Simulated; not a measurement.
# Ir3Hf, r2SCAN: a self-consistent calculation at fixed positions

Program: an electronic-structure code (development build), plane waves with its own PAW datasets. The cell is a known structure type with other elements put in, at an estimated volume. It was generated, and needn't be a real material.

## Input

Lengths are in Å, energies in eV and positions fractional. Keys for the starting density, mixing and convergence are left out.

```yaml
crystal:
  lattice:
    - [3.925044, 0.0, 0.0]
    - [0.0, 3.925044, 0.0]
    - [0.0, 0.0, 3.925044]
  atoms:
    - { symbol: Ir, position: [0.0, 0.5, 0.5] }
    - { symbol: Ir, position: [0.5, 0.0, 0.5] }
    - { symbol: Ir, position: [0.5, 0.5, 0.0] }
    - { symbol: Hf, position: [0.0, 0.0, 0.0] }
kpoints:
  mp_grid: { grid: [5, 5, 5], shift: [0.0, 0.0, 0.0] }
magnetization:
  spin_polarized: false
scf:
  occupations: { method: fermi_dirac }
  lower_state_search: "off"
hamiltonian:
  pseudopotentials: { kind: paw }
  xc: r2scan
basis:
  ecutwfc: 500
```

## Result

- Free energy: -51582.6738 eV per cell, -12895.6685 eV per atom (its zero depends on the PAW datasets)
- Energy extrapolated to zero smearing: -51582.6366 eV per cell
- Valence electrons: 77
- k-points at the start of the run: 10
- Spin: not polarised

Electrons near each atom are the smooth valence density's integral over a sphere (radii in Å: Ir 1.40, Hf 1.40). The spheres may overlap, only waves up to 11 Å⁻¹ are summed, and the values aren't ionic charges.

| Atom | Electrons |
|---|---|
| Ir 1 | 16.22 |
| Ir 2 | 16.22 |
| Ir 3 | 16.22 |
| Hf 4 | 24.33 |

Long-wave Fourier components of the smooth valence density, as its integral over the cell times exp(-iG·r), in electrons:

| h k l | d, Å | Re | Im |
|---|---|---|---|
| 0 0 1 | 3.925 | 7.88 | 0.00 |
| 0 1 0 | 3.925 | 7.88 | 0.00 |
| 1 0 0 | 3.925 | 7.88 | 0.00 |
| 0 1 1 | 2.775 | 7.28 | 0.00 |
| 0 1 -1 | 2.775 | 7.28 | 0.00 |
| 1 0 1 | 2.775 | 7.28 | 0.00 |
| 1 0 -1 | 2.775 | 7.28 | 0.00 |
| 1 1 0 | 2.775 | 7.28 | 0.00 |
| 1 -1 0 | 2.775 | 7.28 | 0.00 |
| 1 1 1 | 2.266 | 34.8 | 0.00 |
| 1 1 -1 | 2.266 | 34.8 | 0.00 |
| 1 -1 1 | 2.266 | 34.8 | 0.00 |
| 1 -1 -1 | 2.266 | 34.8 | 0.00 |
| 0 0 2 | 1.962 | 28.3 | 0.00 |

This state isn't known to be the ground state.
